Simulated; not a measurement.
# Ce2H2Si2Co2, a composed functional +U: a self-consistent calculation at fixed positions

Program: an electronic-structure code (development build), plane waves with its own PAW datasets. The cell is a known structure type with other elements put in, at an estimated volume. It was generated, and needn't be a real material.

## Input

Lengths are in Å, energies in eV and positions fractional. Keys for the starting density, mixing and convergence are left out.

```yaml
crystal:
  lattice:
    - [3.982186, 0.0, 0.0]
    - [0.0, 3.982186, 0.0]
    - [0.0, 0.0, 7.62431]
  atoms:
    - { symbol: Ce, position: [0.25, 0.25, 0.6709] }
    - { symbol: Ce, position: [0.75, 0.75, 0.3291] }
    - { symbol: H, position: [0.25, 0.75, 0.5] }
    - { symbol: H, position: [0.75, 0.25, 0.5] }
    - { symbol: Si, position: [0.25, 0.25, 0.1643] }
    - { symbol: Si, position: [0.75, 0.75, 0.8357] }
    - { symbol: Co, position: [0.75, 0.25, 0.0] }
    - { symbol: Co, position: [0.25, 0.75, 0.0] }
kpoints:
  mp_grid: { grid: [5, 5, 3], shift: [0.5, 0.5, 0.0] }
magnetization:
  spin_polarized: false
scf:
  occupations: { method: cold, width: 0.1466 }
  lower_state_search: "off"
hamiltonian:
  pseudopotentials: { kind: paw }
  xc: { exchange: rpw86, correlation: none }
  hubbard:
    projectors: all-electron-ortho-atomic
    sites:
      - { species: Ce, l: f, u_eff: 4.82 }
      - { species: Co, l: d, u_eff: 2.51 }
basis:
  ecutwfc: 420
```

## Result

- Free energy: -24620.1852 eV per cell, -3077.5232 eV per atom (its zero depends on the PAW datasets)
- Energy extrapolated to zero smearing: -24620.1726 eV per cell
- Valence electrons: 68
- k-points at the start of the run: 12
- Spin: not polarised

Electrons near each atom are the smooth valence density's integral over a sphere (radii in Å: Ce 1.40, H 0.66, Si 1.40, Co 1.39). The spheres may overlap, only waves up to 11 Å⁻¹ are summed, and the values aren't ionic charges.

| Atom | Electrons |
|---|---|
| Ce 1 | 9.26 |
| Ce 2 | 9.26 |
| H 3 | 0.73 |
| H 4 | 0.73 |
| Si 5 | 3.65 |
| Si 6 | 3.65 |
| Co 7 | 16.93 |
| Co 8 | 16.93 |

Eigenvalues of the Hubbard occupation matrices (for one spin):

- Ce 1 4f: 0.01 0.01 0.01 0.02 0.02 0.02 0.38
- Ce 2 4f: 0.01 0.01 0.01 0.02 0.02 0.02 0.38
- Co 7 3d: 0.62 0.77 0.86 0.86 0.90
- Co 8 3d: 0.62 0.77 0.86 0.86 0.90

Long-wave Fourier components of the smooth valence density, as its integral over the cell times exp(-iG·r), in electrons:

| h k l | d, Å | Re | Im |
|---|---|---|---|
| 0 0 1 | 7.624 | 24.3 | 0.00 |
| 0 0 2 | 3.812 | 20.9 | 0.00 |
| 0 1 1 | 3.530 | 7.25 | 0.00 |
| 0 1 -1 | 3.530 | -7.25 | 0.00 |
| 1 0 1 | 3.530 | 7.25 | 0.00 |
| 1 0 -1 | 3.530 | -7.25 | 0.00 |
| 1 1 0 | 2.816 | 16.2 | 0.00 |
| 1 -1 0 | 2.816 | -16.2 | 0.00 |
| 0 1 2 | 2.754 | -7.84 | 0.00 |
| 0 1 -2 | 2.754 | 7.84 | 0.00 |
| 1 0 2 | 2.754 | -7.84 | 0.00 |
| 1 0 -2 | 2.754 | 7.84 | 0.00 |
| 1 1 1 | 2.641 | 24.8 | 0.00 |
| 1 1 -1 | 2.641 | 24.8 | 0.00 |

This state isn't known to be the ground state.
